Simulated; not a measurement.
# LaNi5, PBE: a self-consistent calculation at fixed positions

Program: an electronic-structure code (development build), plane waves with its own PAW datasets. The cell matches entry 1000025 of the Crystallography Open Database, at 1.041 times its volume per atom.

## Input

Lengths are in Å, energies in eV and positions fractional. Keys for the starting density, mixing and convergence are left out.

```yaml
crystal:
  lattice:
    - [2.539989, 4.399387, 0.0]
    - [-2.539989, 4.399387, 0.0]
    - [0.0, 0.0, 4.040976]
  atoms:
    - { symbol: La, position: [0.0, 0.0, 0.0] }
    - { symbol: Ni, position: [0.3333, 0.3334, 0.0] }
    - { symbol: Ni, position: [0.6666, 0.6667, 0.0] }
    - { symbol: Ni, position: [0.5, 0.5, 0.5] }
    - { symbol: Ni, position: [0.5, 0.0, 0.5] }
    - { symbol: Ni, position: [0.0, 0.5, 0.5] }
kpoints:
  mp_grid: { grid: [4, 4, 5], shift: [0.0, 0.0, 0.0] }
magnetization:
  spin_polarized: false
scf:
  occupations: { method: fermi_dirac, width: 0.0348 }
  lower_state_search: "off"
hamiltonian:
  pseudopotentials: { kind: paw }
  xc: pbe
basis:
  ecutwfc: 420
```

## Result

- Free energy: -35450.2927 eV per cell, -5908.3821 eV per atom (its zero depends on the PAW datasets)
- Energy extrapolated to zero smearing: -35450.2745 eV per cell
- Valence electrons: 101
- k-points at the start of the run: 21
- Spin: not polarised

Electrons near each atom are the smooth valence density's integral over a sphere (radii in Å: La 1.40, Ni 1.38). The spheres may overlap, only waves up to 11 Å⁻¹ are summed, and the values aren't ionic charges.

| Atom | Electrons |
|---|---|
| La 1 | 8.33 |
| Ni 2 | 17.74 |
| Ni 3 | 17.74 |
| Ni 4 | 17.76 |
| Ni 5 | 17.76 |
| Ni 6 | 17.76 |

Long-wave Fourier components of the smooth valence density, as its integral over the cell times exp(-iG·r), in electrons:

| h k l | d, Å | Re | Im |
|---|---|---|---|
| 0 1 0 | 4.399 | -24.8 | 0.00 |
| 1 0 0 | 4.399 | -24.8 | 0.00 |
| 1 1 0 | 4.399 | -24.7 | 0.00 |
| 0 0 1 | 4.041 | -9.14 | 0.00 |
| 0 1 1 | 2.976 | 3.96 | 0.00 |
| 0 1 -1 | 2.976 | 3.96 | 0.00 |
| 1 0 1 | 2.976 | 3.96 | 0.00 |
| 1 0 -1 | 2.976 | 3.96 | 0.00 |
| 1 1 1 | 2.976 | 3.97 | 0.00 |
| 1 1 -1 | 2.976 | 3.97 | 0.00 |
| 1 -1 0 | 2.540 | 15.2 | 0.02 |
| 1 2 0 | 2.540 | 15.2 | -0.01 |
| 2 1 0 | 2.540 | 15.2 | 0.01 |
| 0 2 0 | 2.200 | 24.4 | 0.01 |

This state isn't known to be the ground state.
